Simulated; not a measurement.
# Pd2Si2Ce, PBE: a self-consistent calculation at fixed positions

Program: an electronic-structure code (development build), plane waves with its own PAW datasets. The cell is a known structure type with other elements put in, at an estimated volume. It was generated, and needn't be a real material.

## Input

Lengths are in Å, energies in eV and positions fractional. Keys for the starting density, mixing and convergence are left out.

```yaml
crystal:
  lattice:
    - [0.0, 4.2012013, 0.0]
    - [4.2012013, 0.0, 0.0]
    - [2.10060065, 2.10060065, -4.97682314]
  atoms:
    - { symbol: Pd, position: [0.75, 0.25, 0.5] }
    - { symbol: Pd, position: [0.25, 0.75, 0.5] }
    - { symbol: Si, position: [0.375, 0.375, 0.25] }
    - { symbol: Si, position: [0.625, 0.625, 0.75] }
    - { symbol: Ce, position: [0.0, 0.0, 0.0] }
kpoints:
  mp_grid: { grid: [5, 5, 4], shift: [0.5, 0.5, 0.0] }
magnetization:
  spin_polarized: true
scf:
  occupations: { method: fermi_dirac }
hamiltonian:
  pseudopotentials: { kind: paw }
  xc: pbe
basis:
  ecutwfc: 420
```

## Result

- Free energy: -21797.4396 eV per cell, -4359.4879 eV per atom (its zero depends on the PAW datasets)
- Energy extrapolated to zero smearing: -21797.3288 eV per cell
- Valence electrons: 56
- k-points at the start of the run: 33
- Spin: collinear
- Total spin moment of the cell: about 0.5 μB

Electrons near each atom are the smooth valence density's integral over a sphere (radii in Å: Pd 1.40, Si 1.40, Ce 1.40). The spheres may overlap, only waves up to 11 Å⁻¹ are summed, and the values aren't ionic charges. The spin moments are the program's own, from other spheres that don't overlap.

| Atom | Electrons | Spin moment, μB |
|---|---|---|
| Pd 1 | 17.58 | -0.01 |
| Pd 2 | 17.58 | -0.01 |
| Si 3 | 3.66 | 0.00 |
| Si 4 | 3.66 | 0.00 |
| Ce 5 | 9.29 | 0.49 |

Long-wave Fourier components of the smooth valence density, as its integral over the cell times exp(-iG·r), in electrons:

| h k l | d, Å | Re | Im |
|---|---|---|---|
| 0 0 1 | 4.977 | -22.2 | 0.00 |
| 0 1 0 | 3.871 | 3.83 | 0.00 |
| 0 1 1 | 3.871 | 3.83 | 0.00 |
| 1 0 0 | 3.871 | 3.83 | 0.00 |
| 1 0 1 | 3.871 | 3.83 | 0.00 |
| 1 1 1 | 2.971 | -16.6 | 0.00 |
| 1 -1 0 | 2.971 | -16.6 | 0.00 |
| 0 1 2 | 2.604 | 4.32 | 0.00 |
| 0 1 -1 | 2.604 | 4.31 | 0.00 |
| 1 0 2 | 2.604 | 4.32 | 0.00 |
| 1 0 -1 | 2.604 | 4.31 | 0.00 |
| 1 1 0 | 2.551 | 23.3 | 0.00 |
| 1 1 2 | 2.551 | 23.3 | 0.00 |
| 1 -1 1 | 2.551 | 23.3 | 0.00 |

This state isn't known to be the ground state. An open f shell has many self-consistent states, and a run often ends in a higher one.
